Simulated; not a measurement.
# Ni2Ca2S2O2, PBE: a self-consistent calculation at fixed positions

Program: an electronic-structure code (development build), plane waves with its own PAW datasets. The cell is a known structure type with other elements put in, then strained and with its atoms displaced. It was generated, and needn't be a real material.

## Input

Lengths are in Å, energies in eV and positions fractional. Keys for the starting density, mixing and convergence are left out.

```yaml
crystal:
  lattice:
    - [1.968709, 3.24752, -0.106514]
    - [-1.906537, 3.211625, 0.010487]
    - [-0.353912, -0.167703, 11.444456]
  atoms:
    - { symbol: Ni, position: [0.007223, 0.993794, 0.44582], spin: 2, spin_axis: [0.20888, 0.37782, 0.90201] }
    - { symbol: Ni, position: [0.007269, 0.985117, 0.93448], spin: 2, spin_axis: [0.25372, 0.38673, -0.8866] }
    - { symbol: Ca, position: [0.339388, 0.319052, 0.705377] }
    - { symbol: Ca, position: [0.667349, 0.672083, 0.208309] }
    - { symbol: S, position: [0.679102, 0.665178, 0.529726] }
    - { symbol: S, position: [0.331491, 0.33145, 0.023554] }
    - { symbol: O, position: [0.994743, 0.996923, 0.2777] }
    - { symbol: O, position: [0.993604, 0.995121, 0.775006] }
kpoints:
  mp_grid: { grid: [5, 6, 2], shift: [0.0, 0.5, 0.0] }
magnetization:
  noncollinear: true
  spin_orbit: false
scf:
  occupations: { method: fermi_dirac }
hamiltonian:
  pseudopotentials: { kind: paw }
  xc: pbe
basis:
  ecutwfc: 420
```

## Result

- Free energy: -18258.8335 eV per cell, -2282.3542 eV per atom (its zero depends on the PAW datasets)
- Energy extrapolated to zero smearing: -18258.7480 eV per cell
- Valence electrons: 80
- k-points at the start of the run: 30
- Spin: spinor wavefunctions
- Total spin moment of the cell: about (2.0, 3.3, -0.1) μB

Electrons near each atom are the smooth valence density's integral over a sphere (radii in Å: Ni 1.38, Ca 1.40, S 1.32, O 0.95). The spheres may overlap, only waves up to 11 Å⁻¹ are summed, and the values aren't ionic charges. The spin moments are the program's own, under a smooth weight round each atom that overlaps its neighbours', so an atom can show some of a neighbour's spin and they needn't add up to the total.

| Atom | Electrons | Spin moment (x, y, z), μB |
|---|---|---|
| Ni 1 | 17.52 | 0.68, 1.12, -0.03 |
| Ni 2 | 17.68 | 0.69, 1.14, -0.06 |
| Ca 3 | 8.52 | 0.01, 0.02, 0.00 |
| Ca 4 | 8.52 | 0.01, 0.02, 0.00 |
| S 5 | 5.37 | 0.13, 0.21, -0.01 |
| S 6 | 5.34 | 0.14, 0.23, -0.01 |
| O 7 | 5.64 | 0.12, 0.20, -0.01 |
| O 8 | 5.67 | 0.15, 0.25, -0.01 |

Long-wave Fourier components of the smooth valence density, as its integral over the cell times exp(-iG·r), in electrons:

| h k l | d, Å | Re | Im |
|---|---|---|---|
| 0 0 1 | 11.425 | -0.69 | 1.34 |
| 0 0 2 | 5.713 | 8.43 | 14.4 |
| 0 0 3 | 3.808 | -2.15 | 1.91 |
| 1 0 0 | 3.345 | 28.8 | -0.70 |
| 0 1 0 | 3.293 | 29.2 | 1.93 |
| 1 0 -1 | 3.270 | -9.60 | -3.25 |
| 1 1 0 | 3.228 | 27.8 | 1.20 |
| 0 1 1 | 3.196 | 8.49 | -0.34 |
| 1 0 1 | 3.153 | 8.30 | -1.58 |
| 0 1 -1 | 3.134 | -9.32 | -2.48 |
| 1 1 -1 | 3.130 | 8.75 | 1.97 |
| 1 1 1 | 3.083 | -9.21 | 3.41 |
| 1 0 -2 | 2.975 | 12.8 | -26.3 |
| 0 1 2 | 2.900 | 11.4 | 25.2 |

This state isn't known to be the ground state.
